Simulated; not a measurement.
# GePrAu, PBE: a self-consistent calculation at fixed positions

Program: an electronic-structure code (development build), plane waves with its own PAW datasets. The cell is a known structure type with other elements put in, then strained and with its atoms displaced. It was generated, and needn't be a real material.

## Input

Lengths are in Å, energies in eV and positions fractional. Keys for the starting density, mixing and convergence are left out.

```yaml
crystal:
  lattice:
    - [0.004282, 3.212566, 3.240361]
    - [3.200991, -0.000833, 3.245476]
    - [3.219876, 3.236565, -0.019717]
  atoms:
    - { symbol: Ge, position: [0.050199, 0.97405, 0.934265] }
    - { symbol: Pr, position: [0.508266, 0.534921, 0.493597] }
    - { symbol: Au, position: [0.282077, 0.288015, 0.18596] }
kpoints:
  mp_grid: { grid: [5, 5, 5], shift: [0.0, 0.0, 0.5] }
magnetization:
  spin_polarized: false
scf:
  occupations: { method: fermi_dirac }
  lower_state_search: "off"
hamiltonian:
  pseudopotentials: { kind: paw }
  xc: pbe
basis:
  ecutwfc: 420
```

## Result

- Free energy: -24379.6196 eV per cell, -8126.5399 eV per atom (its zero depends on the PAW datasets)
- Energy extrapolated to zero smearing: -24379.4261 eV per cell
- Valence electrons: 46
- k-points at the start of the run: 63
- Spin: not polarised

Electrons near each atom are the smooth valence density's integral over a sphere (radii in Å: Ge 1.40, Pr 1.40, Au 1.40). The spheres may overlap, only waves up to 11 Å⁻¹ are summed, and the values aren't ionic charges.

| Atom | Electrons |
|---|---|
| Ge 1 | 12.93 |
| Pr 2 | 10.64 |
| Au 3 | 18.15 |

Long-wave Fourier components of the smooth valence density, as its integral over the cell times exp(-iG·r), in electrons:

| h k l | d, Å | Re | Im |
|---|---|---|---|
| 0 0 1 | 3.752 | 8.03 | -8.61 |
| 0 1 0 | 3.723 | 0.33 | -10.0 |
| 1 1 1 | 3.722 | 3.85 | 18.2 |
| 1 0 0 | 3.715 | 0.24 | -16.4 |
| 1 1 0 | 3.253 | 4.72 | 2.11 |
| 1 0 1 | 3.225 | 4.03 | -1.57 |
| 0 1 1 | 3.208 | 2.20 | 2.36 |
| 0 1 -1 | 2.299 | 18.1 | -8.09 |
| 1 0 -1 | 2.289 | 16.5 | -10.6 |
| 1 1 2 | 2.283 | 17.6 | 7.42 |
| 2 1 1 | 2.281 | 19.6 | -3.43 |
| 1 2 1 | 2.279 | 18.6 | -0.53 |
| 1 -1 0 | 2.266 | 18.9 | -2.79 |
| 1 1 -1 | 1.965 | -1.17 | -7.62 |

This state isn't known to be the ground state.
